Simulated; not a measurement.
# Fe2P4, r2SCAN with spin-orbit coupling: a self-consistent calculation at fixed positions

Program: an electronic-structure code (development build), plane waves with its own PAW datasets. The cell is a known structure type with other elements put in, at an estimated volume. It was generated, and needn't be a real material.

## Input

Lengths are in Å, energies in eV and positions fractional. Keys for the starting density, mixing and convergence are left out.

```yaml
crystal:
  lattice:
    - [4.464493, 0.0, 0.0]
    - [0.0, 5.514384, 0.0]
    - [0.0, 0.0, 3.336104]
  atoms:
    - { symbol: Fe, position: [0.0, 0.0, 0.0], spin: 4, spin_axis: [0.0, 0.0, 1.0] }
    - { symbol: Fe, position: [0.5, 0.5, 0.5], spin: -4, spin_axis: [0.0, 0.0, 1.0] }
    - { symbol: P, position: [0.184, 0.385, 0.0] }
    - { symbol: P, position: [0.816, 0.615, 0.0] }
    - { symbol: P, position: [0.684, 0.115, 0.5] }
    - { symbol: P, position: [0.316, 0.885, 0.5] }
kpoints:
  mp_grid: { grid: [4, 3, 5], shift: [0.5, 0.0, 0.0] }
magnetization:
  noncollinear: true
  spin_orbit: true
scf:
  occupations: { method: fermi_dirac, width: 0.1209 }
hamiltonian:
  pseudopotentials: { kind: paw_fr }
  xc: r2scan
basis:
  ecutwfc: 500
```

## Result

- Free energy: -12006.0560 eV per cell, -2001.0093 eV per atom (its zero depends on the PAW datasets)
- Energy extrapolated to zero smearing: -12005.9703 eV per cell
- Valence electrons: 52
- k-points at the start of the run: 12
- Spin: spinor wavefunctions
- Total spin moment of the cell: about (0.0, 0.0, 0.0) μB

Electrons near each atom are the smooth valence density's integral over a sphere (radii in Å: Fe 1.40, P 1.39). The spheres may overlap, only waves up to 11 Å⁻¹ are summed, and the values aren't ionic charges. The spin moments are the program's own, under a smooth weight round each atom that overlaps its neighbours', so an atom can show some of a neighbour's spin and they needn't add up to the total.

| Atom | Electrons | Spin moment (x, y, z), μB |
|---|---|---|
| Fe 1 | 16.43 | 0.00, 0.00, 1.61 |
| Fe 2 | 16.43 | 0.00, 0.00, -1.61 |
| P 3 | 5.04 | 0.00, 0.00, -0.02 |
| P 4 | 5.04 | 0.00, 0.00, -0.02 |
| P 5 | 5.04 | 0.00, 0.00, 0.02 |
| P 6 | 5.04 | 0.00, 0.00, 0.02 |

Long-wave Fourier components of the smooth valence density, as its integral over the cell times exp(-iG·r), in electrons:

| h k l | d, Å | Re | Im |
|---|---|---|---|
| 1 1 0 | 3.470 | 21.9 | 0.00 |
| 1 -1 0 | 3.470 | 21.9 | 0.00 |
| 0 1 1 | 2.854 | 17.5 | 0.00 |
| 0 1 -1 | 2.854 | 17.5 | 0.00 |
| 0 2 0 | 2.757 | 22.4 | 0.00 |
| 1 0 1 | 2.672 | 23.5 | 0.00 |
| 1 0 -1 | 2.672 | 23.5 | 0.00 |
| 1 1 1 | 2.405 | -2.22 | 0.00 |
| 1 1 -1 | 2.405 | -2.22 | 0.00 |
| 1 -1 1 | 2.405 | 2.22 | 0.00 |
| 1 -1 -1 | 2.405 | 2.22 | 0.00 |
| 1 2 0 | 2.346 | 3.02 | 0.00 |
| 1 -2 0 | 2.346 | -3.02 | 0.00 |
| 2 0 0 | 2.232 | 16.7 | 0.00 |

This state isn't known to be the ground state.
